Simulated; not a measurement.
# Sn4Cu4Dy3, a composed functional: a self-consistent calculation at fixed positions

Program: an electronic-structure code (development build), plane waves with its own PAW datasets. The cell is a known structure type with other elements put in, at an estimated volume. It was generated, and needn't be a real material.

## Input

Lengths are in Å, energies in eV and positions fractional. Keys for the starting density, mixing and convergence are left out.

```yaml
crystal:
  lattice:
    - [0.0, 0.0, 4.38186359]
    - [0.0, -6.80295533, 0.0]
    - [7.21675391, 3.40147717, -2.1909313]
  atoms:
    - { symbol: Sn, position: [0.5, 0.799, 0.0] }
    - { symbol: Sn, position: [0.5, 0.201, 0.0] }
    - { symbol: Cu, position: [0.327, 0.141, 0.654] }
    - { symbol: Cu, position: [0.673, 0.859, 0.346] }
    - { symbol: Cu, position: [0.327, 0.513, 0.654] }
    - { symbol: Cu, position: [0.673, 0.487, 0.346] }
    - { symbol: Dy, position: [0.0, 0.5, 0.0] }
    - { symbol: Dy, position: [0.129, 0.129, 0.258] }
    - { symbol: Dy, position: [0.871, 0.871, 0.742] }
    - { symbol: Sn, position: [0.215, 0.715, 0.43] }
    - { symbol: Sn, position: [0.785, 0.285, 0.57] }
kpoints:
  mp_grid: { grid: [4, 3, 3], shift: [0.0, 0.0, 0.0] }
magnetization:
  spin_polarized: false
scf:
  occupations: { method: fermi_dirac }
  lower_state_search: "off"
hamiltonian:
  pseudopotentials: { kind: paw }
  xc:
    exchange: { pbe: { weight: 1.0, kappa: 1.211, mu: 0.1805 } }
    correlation: { pbe: { weight: 1.0, beta: 0.0578 } }
basis:
  ecutwfc: 420
```

## Result

- Free energy: -82143.2136 eV per cell, -7467.5649 eV per atom (its zero depends on the PAW datasets)
- Energy extrapolated to zero smearing: -82142.0174 eV per cell
- Valence electrons: 192
- k-points at the start of the run: 14
- Spin: not polarised

Electrons near each atom are the smooth valence density's integral over a sphere (radii in Å: Sn 1.40, Cu 1.40, Dy 1.40). The spheres may overlap, only waves up to 11 Å⁻¹ are summed, and the values aren't ionic charges.

| Atom | Electrons |
|---|---|
| Sn 1 | 12.57 |
| Sn 2 | 12.57 |
| Cu 3 | 18.69 |
| Cu 4 | 18.69 |
| Cu 5 | 18.69 |
| Cu 6 | 18.69 |
| Dy 7 | 17.97 |
| Dy 8 | 17.94 |
| Dy 9 | 17.94 |
| Sn 10 | 12.57 |
| Sn 11 | 12.57 |

Long-wave Fourier components of the smooth valence density, as its integral over the cell times exp(-iG·r), in electrons:

| h k l | d, Å | Re | Im |
|---|---|---|---|
| 0 0 1 | 7.217 | -22.2 | 0.00 |
| 0 1 0 | 6.154 | -4.21 | 0.00 |
| 0 1 -1 | 6.154 | -4.21 | 0.00 |
| 1 0 0 | 4.193 | -10.2 | 0.00 |
| 1 0 -1 | 4.193 | -10.2 | 0.00 |
| 0 1 1 | 3.928 | 5.83 | 0.00 |
| 0 1 -2 | 3.928 | 5.83 | 0.00 |
| 1 1 -1 | 3.684 | 14.2 | 0.00 |
| 1 -1 0 | 3.684 | 14.2 | 0.00 |
| 0 0 2 | 3.608 | -5.52 | 0.00 |
| 0 2 -1 | 3.401 | 1.93 | 0.00 |
| 1 1 0 | 3.281 | -17.6 | 0.00 |
| 1 1 -2 | 3.281 | -17.6 | 0.00 |
| 1 -1 1 | 3.281 | -17.6 | 0.00 |

This state isn't known to be the ground state.
